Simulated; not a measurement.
# MnNi, PBE: a self-consistent calculation at fixed positions

Program: an electronic-structure code (development build), plane waves with its own PAW datasets. The cell is a known structure type with other elements put in, at an estimated volume. It was generated, and needn't be a real material.

## Input

Lengths are in Å, energies in eV and positions fractional. Keys for the starting density, mixing and convergence are left out.

```yaml
crystal:
  lattice:
    - [2.629494, 0.0, 0.0]
    - [0.0, 2.629494, 0.0]
    - [0.0, 0.0, 3.718456]
  atoms:
    - { symbol: Mn, position: [0.0, 0.0, 0.0], spin: 3.66, spin_axis: [-0.61632, 0.74794, 0.24645] }
    - { symbol: Ni, position: [0.5, 0.5, 0.5], spin: 1.63, spin_axis: [-0.90127, 0.42073, 0.10342] }
kpoints:
  mp_grid: { grid: [7, 7, 5], shift: [0.0, 0.0, 0.5] }
magnetization:
  noncollinear: true
  spin_orbit: false
scf:
  occupations: { method: cold, width: 0.0378 }
hamiltonian:
  pseudopotentials: { kind: paw }
  xc: pbe
basis:
  ecutwfc: 420
```

## Result

The moments were held by a constraint that the input above leaves out: spin_locking {"lock_directions": true}.

- Free energy: -9738.3712 eV per cell, -4869.1856 eV per atom (its zero depends on the PAW datasets)
- Energy extrapolated to zero smearing: -9738.3711 eV per cell
- Valence electrons: 33
- k-points at the start of the run: 30
- Spin: spinor wavefunctions
- Total spin moment of the cell: about (-2.7, 2.9, 0.9) μB

Electrons near each atom are the smooth valence density's integral over a sphere (radii in Å: Mn 1.40, Ni 1.38). The spheres may overlap, only waves up to 11 Å⁻¹ are summed, and the values aren't ionic charges. The spin moments are the program's own, under a smooth weight round each atom that overlaps its neighbours', so an atom can show some of a neighbour's spin and they needn't add up to the total.

| Atom | Electrons | Spin moment (x, y, z), μB |
|---|---|---|
| Mn 1 | 14.42 | -2.02, 2.45, 0.81 |
| Ni 2 | 17.73 | -0.55, 0.29, 0.08 |

Long-wave Fourier components of the smooth valence density, as its integral over the cell times exp(-iG·r), in electrons:

| h k l | d, Å | Re | Im |
|---|---|---|---|
| 0 0 1 | 3.719 | -3.25 | 0.00 |
| 0 1 0 | 2.630 | -3.18 | 0.00 |
| 1 0 0 | 2.630 | -3.18 | 0.00 |
| 0 1 1 | 2.147 | 19.0 | 0.00 |
| 0 1 -1 | 2.147 | 19.0 | 0.00 |
| 1 0 1 | 2.147 | 19.0 | 0.00 |
| 1 0 -1 | 2.147 | 19.0 | 0.00 |
| 1 1 0 | 1.859 | 16.8 | 0.00 |
| 1 -1 0 | 1.859 | 16.8 | 0.00 |
| 0 0 2 | 1.859 | 16.7 | 0.00 |
| 1 1 1 | 1.663 | -2.70 | 0.00 |
| 1 1 -1 | 1.663 | -2.70 | 0.00 |
| 1 -1 1 | 1.663 | -2.70 | 0.00 |
| 1 -1 -1 | 1.663 | -2.70 | 0.00 |
